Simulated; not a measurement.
# RbPr, a composed functional +U: a self-consistent calculation at fixed positions

Program: an electronic-structure code (development build), plane waves with its own PAW datasets. The cell is a known structure type with other elements put in, at an estimated volume. It was generated, and needn't be a real material.

## Input

Lengths are in Å, energies in eV and positions fractional. Keys for the starting density, mixing and convergence are left out.

```yaml
crystal:
  lattice:
    - [0.0, 3.346269, 3.346269]
    - [3.346269, 0.0, 3.346269]
    - [3.346269, 3.346269, 0.0]
  atoms:
    - { symbol: Rb, position: [0.0, 0.0, 0.0] }
    - { symbol: Pr, position: [0.5, 0.5, 0.5] }
kpoints:
  mp_grid: { grid: [5, 5, 5], shift: [0.0, 0.0, 0.0] }
magnetization:
  spin_polarized: false
scf:
  occupations: { method: tetrahedron }
hamiltonian:
  pseudopotentials: { kind: paw }
  xc:
    exchange: { pbe: { weight: 1.0, kappa: 1.106, mu: 0.1482 } }
    correlation: pbe
  hubbard:
    projectors: all-electron-ortho-atomic
    sites: [{ species: Pr, l: f, u_eff: 5.15 }]
basis:
  ecutwfc: 420
```

## Result

- Free energy: -10082.3872 eV per cell, -5041.1936 eV per atom (its zero depends on the PAW datasets)
- Valence electrons: 22
- k-points at the start of the run: 63 (the crystal's symmetry wasn't imposed)
- Spin: not polarised

Electrons near each atom are the smooth valence density's integral over a sphere (radii in Å: Rb 1.40, Pr 1.40). The spheres may overlap, only waves up to 11 Å⁻¹ are summed, and the values aren't ionic charges.

| Atom | Electrons |
|---|---|
| Rb 1 | 7.58 |
| Pr 2 | 10.34 |

Eigenvalues of the Hubbard occupation matrices (for one spin):

- Pr 2 4f: 0.00 0.00 0.00 0.01 0.01 0.01 0.99

Long-wave Fourier components of the smooth valence density, as its integral over the cell times exp(-iG·r), in electrons:

| h k l | d, Å | Re | Im |
|---|---|---|---|
| 0 1 0 | 3.864 | -2.03 | 0.00 |
| 1 0 0 | 3.864 | -2.02 | 0.00 |
| 0 0 1 | 3.864 | -2.02 | 0.00 |
| 1 1 1 | 3.864 | -2.03 | 0.00 |
| 0 1 1 | 3.346 | 10.8 | 0.00 |
| 1 0 1 | 3.346 | 10.8 | 0.00 |
| 1 1 0 | 3.346 | 10.8 | 0.00 |
| 0 1 -1 | 2.366 | 6.60 | 0.00 |
| 1 0 -1 | 2.366 | 6.61 | 0.00 |
| 1 -1 0 | 2.366 | 6.60 | 0.00 |
| 1 1 2 | 2.366 | 6.60 | 0.00 |
| 1 2 1 | 2.366 | 6.57 | 0.00 |
| 2 1 1 | 2.366 | 6.60 | 0.00 |
| 1 -1 1 | 2.018 | -0.62 | 0.00 |

This state isn't known to be the ground state.
